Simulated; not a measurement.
# ClFe, revPBE: a self-consistent calculation at fixed positions

Program: an electronic-structure code (development build), plane waves with its own PAW datasets. The cell is a known structure type with other elements put in, then strained and with its atoms displaced. It was generated, and needn't be a real material.

## Input

Lengths are in Å, energies in eV and positions fractional. Keys for the starting density, mixing and convergence are left out.

```yaml
crystal:
  lattice:
    - [3.293063, -0.021447, -0.017006]
    - [-0.021447, 3.262181, -0.009183]
    - [-0.017006, -0.009183, 3.20066]
  atoms:
    - { symbol: Cl, position: [0.533737, 0.527267, 0.546143] }
    - { symbol: Fe, position: [0.019014, 0.010334, 0.030379] }
kpoints:
  mp_grid: { grid: [6, 6, 6], shift: [0.0, 0.5, 0.5] }
magnetization:
  spin_polarized: false
scf:
  occupations: { method: cold, width: 0.0103 }
  lower_state_search: "off"
hamiltonian:
  pseudopotentials: { kind: paw }
  xc: revpbe
basis:
  ecutwfc: 420
```

## Result

- Free energy: -5563.6435 eV per cell, -2781.8218 eV per atom (its zero depends on the PAW datasets)
- Energy extrapolated to zero smearing: -5563.6436 eV per cell
- Valence electrons: 23
- k-points at the start of the run: 108
- Spin: not polarised

Electrons near each atom are the smooth valence density's integral over a sphere (radii in Å: Cl 1.28, Fe 1.40). The spheres may overlap, only waves up to 11 Å⁻¹ are summed, and the values aren't ionic charges.

| Atom | Electrons |
|---|---|
| Cl 1 | 6.15 |
| Fe 2 | 14.98 |

Long-wave Fourier components of the smooth valence density, as its integral over the cell times exp(-iG·r), in electrons:

| h k l | d, Å | Re | Im |
|---|---|---|---|
| 1 0 0 | 3.293 | 8.08 | -0.60 |
| 0 1 0 | 3.262 | 8.10 | -0.11 |
| 0 0 1 | 3.200 | 7.98 | -1.16 |
| 1 -1 0 | 2.333 | 11.8 | -0.61 |
| 1 0 -1 | 2.307 | 11.7 | 0.85 |
| 1 1 0 | 2.302 | 11.4 | -2.53 |
| 0 1 -1 | 2.291 | 11.5 | 1.44 |
| 1 0 1 | 2.283 | 10.9 | -3.89 |
| 0 1 1 | 2.278 | 11.0 | -3.30 |
| 1 -1 -1 | 1.888 | 6.91 | 0.82 |
| 1 -1 1 | 1.882 | 6.75 | -1.60 |
| 1 1 -1 | 1.879 | 6.94 | 0.15 |
| 1 1 1 | 1.859 | 6.55 | -2.26 |
| 2 0 0 | 1.646 | 7.17 | -1.85 |

This state isn't known to be the ground state.
